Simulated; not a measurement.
# MgRh6As4, PBE: a self-consistent calculation at fixed positions

Program: an electronic-structure code (development build), plane waves with its own PAW datasets. The cell is a slab in vacuum. It was generated, and needn't be a real material.

## Input

Lengths are in Å, energies in eV and positions fractional. Keys for the starting density, mixing and convergence are left out.

```yaml
crystal:
  lattice:
    - [7.035088, 0.0, 0.0]
    - [3.63359, -6.281067, 0.0]
    - [0.0, 0.0, 16.99432203]
  atoms:
    - { symbol: Mg, position: [0.009705, 0.002735, 0.45078929] }
    - { symbol: Rh, position: [0.926812, 0.529878, 0.44523997] }
    - { symbol: Rh, position: [0.520411, 0.900765, 0.44619532] }
    - { symbol: Rh, position: [0.551703, 0.535749, 0.4484698] }
    - { symbol: Rh, position: [0.663769, 0.18536, 0.55817644] }
    - { symbol: Rh, position: [0.227891, 0.588125, 0.54956042] }
    - { symbol: Rh, position: [0.220924, 0.167931, 0.54206007] }
    - { symbol: As, position: [0.375029, 0.320667, 0.44182356] }
    - { symbol: As, position: [0.366954, 0.782413, 0.5336475] }
    - { symbol: As, position: [0.74852, 0.432393, 0.54499458] }
    - { symbol: As, position: [0.821411, 0.766286, 0.5312352] }
kpoints:
  mp_grid: { grid: [3, 3, 1], shift: [0.0, 0.0, 0.0] }
magnetization:
  spin_polarized: false
scf:
  occupations: { method: fermi_dirac }
hamiltonian:
  pseudopotentials: { kind: paw }
  xc: pbe
basis:
  ecutwfc: 420
efield:
  axis: 3
  dipole_correction: true
  amplitude: 0.258
```

## Result

- Free energy: -59758.9440 eV per cell, -5432.6313 eV per atom (its zero depends on the PAW datasets)
- Energy extrapolated to zero smearing: -59758.8094 eV per cell
- Valence electrons: 172
- k-points at the start of the run: 5
- Spin: not polarised

Electrons near each atom are the smooth valence density's integral over a sphere (radii in Å: Mg 1.40, Rh 1.40, As 1.40). The spheres may overlap, only waves up to 11 Å⁻¹ are summed, and the values aren't ionic charges.

| Atom | Electrons |
|---|---|
| Mg 1 | 8.82 |
| Rh 2 | 16.60 |
| Rh 3 | 16.53 |
| Rh 4 | 17.09 |
| Rh 5 | 16.33 |
| Rh 6 | 16.56 |
| Rh 7 | 16.17 |
| As 8 | 14.20 |
| As 9 | 15.29 |
| As 10 | 15.14 |
| As 11 | 14.70 |

Long-wave Fourier components of the smooth valence density, as its integral over the cell times exp(-iG·r), in electrons:

| h k l | d, Å | Re | Im |
|---|---|---|---|
| 0 0 1 | 16.994 | -161 | 0.73 |
| 0 0 2 | 8.497 | 132 | -2.12 |
| 0 1 0 | 6.281 | -21.9 | 4.66 |
| 1 1 0 | 6.186 | -5.26 | -6.84 |
| 1 0 0 | 6.090 | -22.7 | 2.15 |
| 0 1 1 | 5.891 | 23.0 | -2.59 |
| 0 1 -1 | 5.891 | 17.6 | -7.80 |
| 1 1 1 | 5.813 | 1.27 | 14.2 |
| 1 1 -1 | 5.813 | 8.62 | -0.14 |
| 1 0 1 | 5.733 | 21.6 | 1.63 |
| 1 0 -1 | 5.733 | 20.2 | -5.32 |
| 0 0 3 | 5.665 | -91.3 | 4.38 |
| 0 1 2 | 5.051 | -20.4 | 2.15 |
| 0 1 -2 | 5.051 | -11.3 | 11.1 |

This state isn't known to be the ground state.
